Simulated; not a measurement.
# H2O2TiC2, r2SCAN +U: a self-consistent calculation at fixed positions

Program: an electronic-structure code (development build), plane waves with its own PAW datasets. The cell is a known structure type with other elements put in, at an estimated volume. It was generated, and needn't be a real material.

## Input

Lengths are in Å, energies in eV and positions fractional. Keys for the starting density, mixing and convergence are left out.

```yaml
crystal:
  lattice:
    - [1.34159, 2.323701, 0.0]
    - [-1.34159, 2.323701, 0.0]
    - [0.0, 0.0, 28.474241]
  atoms:
    - { symbol: H, position: [0.66667, 0.66666, 0.38513] }
    - { symbol: O, position: [0.66667, 0.66666, 0.41812] }
    - { symbol: Ti, position: [0.0, 0.0, 0.45845], spin: 1.0 }
    - { symbol: O, position: [0.33333, 0.33334, 0.49822] }
    - { symbol: H, position: [0.33333, 0.33334, 0.53131] }
    - { symbol: C, position: [0.0, 0.0, 0.61768] }
    - { symbol: C, position: [0.33333, 0.33334, 0.61769] }
kpoints:
  mp_grid: { grid: [8, 8, 1], shift: [0.0, 0.0, 0.0] }
magnetization:
  spin_polarized: true
scf:
  occupations: { method: fermi_dirac, width: 0.0338 }
hamiltonian:
  pseudopotentials: { kind: paw }
  xc: r2scan
  hubbard:
    projectors: all-electron-ortho-atomic
    sites:
      - { species: Ti, l: d, u_eff: 2.87 }
      - { species: O, l: p, u_eff: 0.0 }
    v: [{ species: [Ti, O], l: [d, p], v: 0.68, r_cut: 2.303 }]
basis:
  ecutwfc: 500
```

## Result

- Free energy: -4174.8952 eV per cell, -596.4136 eV per atom (its zero depends on the PAW datasets)
- Energy extrapolated to zero smearing: -4174.8933 eV per cell
- Valence electrons: 34
- k-points at the start of the run: 34 (the crystal's symmetry wasn't imposed)
- Spin: collinear
- Total spin moment of the cell: about 0.3 μB

Electrons near each atom are the smooth valence density's integral over a sphere (radii in Å: H 0.66, O 0.95, Ti 1.40, C 1.06). The spheres may overlap, only waves up to 11 Å⁻¹ are summed, and the values aren't ionic charges. The spin moments are the program's own, from other spheres that don't overlap.

| Atom | Electrons | Spin moment, μB |
|---|---|---|
| H 1 | 1.12 | 0.00 |
| O 2 | 6.13 | 0.01 |
| Ti 3 | 12.85 | 0.19 |
| O 4 | 6.14 | 0.01 |
| H 5 | 1.11 | 0.00 |
| C 6 | 4.19 | -0.01 |
| C 7 | 4.20 | -0.01 |

Long-wave Fourier components of the smooth valence density, as its integral over the cell times exp(-iG·r), in electrons:

| h k l | d, Å | Re | Im |
|---|---|---|---|
| 0 0 1 | 28.474 | -30.3 | -1.18 |
| 0 0 2 | 14.237 | 20.8 | 3.84 |
| 0 0 3 | 9.491 | -9.68 | -8.23 |
| 0 0 4 | 7.119 | 1.17 | 12.9 |
| 0 0 5 | 5.695 | 2.48 | -15.7 |
| 0 0 6 | 4.746 | -1.70 | 15.0 |
| 0 0 7 | 4.068 | -1.14 | -10.7 |
| 0 0 8 | 3.559 | 3.45 | 4.57 |
| 0 0 9 | 3.164 | -3.77 | 0.86 |
| 0 0 10 | 2.847 | 2.20 | -3.74 |
| 0 0 11 | 2.589 | 0.06 | 3.64 |
| 0 0 12 | 2.373 | -1.69 | -1.55 |
| 0 1 0 | 2.324 | 2.61 | -1.42 |
| 1 0 0 | 2.324 | 2.63 | -1.42 |

This state isn't known to be the ground state.
